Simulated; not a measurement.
# Ag4Eu2, HSE06: a self-consistent calculation at fixed positions

Program: an electronic-structure code (development build), plane waves with its own PAW datasets. The cell is strained, with displaced atoms. It was generated, and needn't be a real material.

## Input

Lengths are in Å, energies in eV and positions fractional. Keys for the starting density, mixing and convergence are left out.

```yaml
crystal:
  lattice:
    - [-2.34066, 3.781413, 4.118132]
    - [4.850238, 0.119254, -0.011037]
    - [2.528536, 3.875068, -4.094653]
  atoms:
    - { symbol: Ag, position: [0.883222, 0.325174, 0.242403] }
    - { symbol: Ag, position: [0.261101, 0.335917, 0.592291] }
    - { symbol: Ag, position: [0.103854, 0.648506, 0.772831] }
    - { symbol: Ag, position: [0.742887, 0.663954, 0.377346] }
    - { symbol: Eu, position: [0.313256, 0.039663, 0.217691], spin: 7.0 }
    - { symbol: Eu, position: [0.704683, 0.938389, 0.812499], spin: -7.0 }
kpoints:
  mp_grid: { grid: [3, 4, 3], shift: [0, 0, 0] }
magnetization:
  spin_polarized: true
scf:
  occupations: { method: fermi_dirac, width: 0.0172 }
hamiltonian:
  pseudopotentials: { kind: paw }
  xc: hse06
basis:
  ecutwfc: 420
```

## Result

- Free energy: -47914.0772 eV per cell, -7985.6795 eV per atom (its zero depends on the PAW datasets)
- Energy extrapolated to zero smearing: -47914.0766 eV per cell
- Valence electrons: 110
- k-points at the start of the run: 19
- Spin: collinear
- Total spin moment of the cell: about 0.1 μB

Electrons near each atom are the smooth valence density's integral over a sphere (radii in Å: Ag 1.40, Eu 1.40). The spheres may overlap, only waves up to 11 Å⁻¹ are summed, and the values aren't ionic charges. The spin moments are the program's own, from other spheres that don't overlap.

| Atom | Electrons | Spin moment, μB |
|---|---|---|
| Ag 1 | 18.16 | 0.00 |
| Ag 2 | 18.10 | 0.00 |
| Ag 3 | 18.09 | 0.00 |
| Ag 4 | 18.15 | 0.00 |
| Eu 5 | 14.81 | 6.94 |
| Eu 6 | 14.80 | -6.93 |

Long-wave Fourier components of the smooth valence density, as its integral over the cell times exp(-iG·r), in electrons:

| h k l | d, Å | Re | Im |
|---|---|---|---|
| 1 0 0 | 5.612 | 14.5 | 1.60 |
| 0 0 1 | 5.576 | -14.7 | -3.43 |
| 0 1 1 | 4.188 | 0.63 | 1.80 |
| 1 -1 -1 | 4.181 | -1.27 | 0.55 |
| 0 1 0 | 4.163 | -8.50 | 0.27 |
| 1 0 -1 | 4.101 | -14.9 | 1.14 |
| 1 -1 0 | 4.006 | -2.39 | 0.92 |
| 1 0 1 | 3.825 | 17.4 | 5.02 |
| 1 -1 -2 | 2.931 | 26.3 | 3.21 |
| 1 1 0 | 2.929 | -28.8 | 0.55 |
| 1 1 1 | 2.883 | -34.3 | 0.24 |
| 0 1 2 | 2.879 | -32.2 | -2.36 |
| 2 -1 -1 | 2.876 | -26.5 | 3.97 |
| 0 1 -1 | 2.855 | 26.6 | 4.61 |

This state isn't known to be the ground state.
